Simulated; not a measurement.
# B2YRu3, r2SCAN: a self-consistent calculation at fixed positions

Program: an electronic-structure code (development build), plane waves with its own PAW datasets. The cell is a known structure type with other elements put in, at an estimated volume. It was generated, and needn't be a real material.

## Input

Lengths are in Å, energies in eV and positions fractional. Keys for the starting density, mixing and convergence are left out.

```yaml
crystal:
  lattice:
    - [2.70526, 4.680419, 0.0]
    - [2.70526, -4.680419, 0.0]
    - [0.020469, 0.0, -3.086676]
  atoms:
    - { symbol: B, position: [0.332, 0.668, 0.0] }
    - { symbol: B, position: [0.668, 0.332, 0.0] }
    - { symbol: "Y", position: [0.0, 0.0, 0.0] }
    - { symbol: Ru, position: [0.5, 0.0, 0.5] }
    - { symbol: Ru, position: [0.0, 0.5, 0.5] }
    - { symbol: Ru, position: [0.5, 0.5, 0.5] }
kpoints:
  mp_grid: { grid: [4, 4, 6], shift: [0.0, 0.0, 0.0] }
magnetization:
  spin_polarized: false
scf:
  occupations: { method: fermi_dirac, width: 0.0347 }
  lower_state_search: "off"
hamiltonian:
  pseudopotentials: { kind: paw }
  xc: r2scan
basis:
  ecutwfc: 500
```

## Result

- Free energy: -21847.9380 eV per cell, -3641.3230 eV per atom (its zero depends on the PAW datasets)
- Energy extrapolated to zero smearing: -21847.9306 eV per cell
- Valence electrons: 65
- k-points at the start of the run: 34
- Spin: not polarised

Electrons near each atom are the smooth valence density's integral over a sphere (radii in Å: B 1.15, Y 1.40, Ru 1.40). The spheres may overlap, only waves up to 11 Å⁻¹ are summed, and the values aren't ionic charges.

| Atom | Electrons |
|---|---|
| B 1 | 3.15 |
| B 2 | 3.15 |
| Y 3 | 8.95 |
| Ru 4 | 15.58 |
| Ru 5 | 15.58 |
| Ru 6 | 15.56 |

Long-wave Fourier components of the smooth valence density, as the integral over the cell of the density times exp(-iG·r), in electrons:

| h k l | d, Å | Re | Im |
|---|---|---|---|
| 0 1 0 | 4.684 | -7.23 | 0.00 |
| 1 0 0 | 4.684 | -7.23 | 0.00 |
| 1 -1 0 | 4.680 | -7.32 | 0.00 |
| 0 0 1 | 3.087 | -21.5 | 0.00 |
| 1 1 0 | 2.705 | -2.02 | 0.00 |
| 1 -2 0 | 2.703 | -2.03 | 0.00 |
| 2 -1 0 | 2.703 | -2.03 | 0.00 |
| 0 1 1 | 2.584 | 11.6 | 0.00 |
| 1 0 1 | 2.584 | 11.6 | 0.00 |
| 1 -1 1 | 2.577 | 11.5 | 0.00 |
| 1 -1 -1 | 2.577 | 11.5 | 0.00 |
| 0 1 -1 | 2.571 | 11.5 | 0.00 |
| 1 0 -1 | 2.571 | 11.5 | 0.00 |
| 0 2 0 | 2.342 | 24.7 | 0.00 |

This state isn't known to be the ground state.
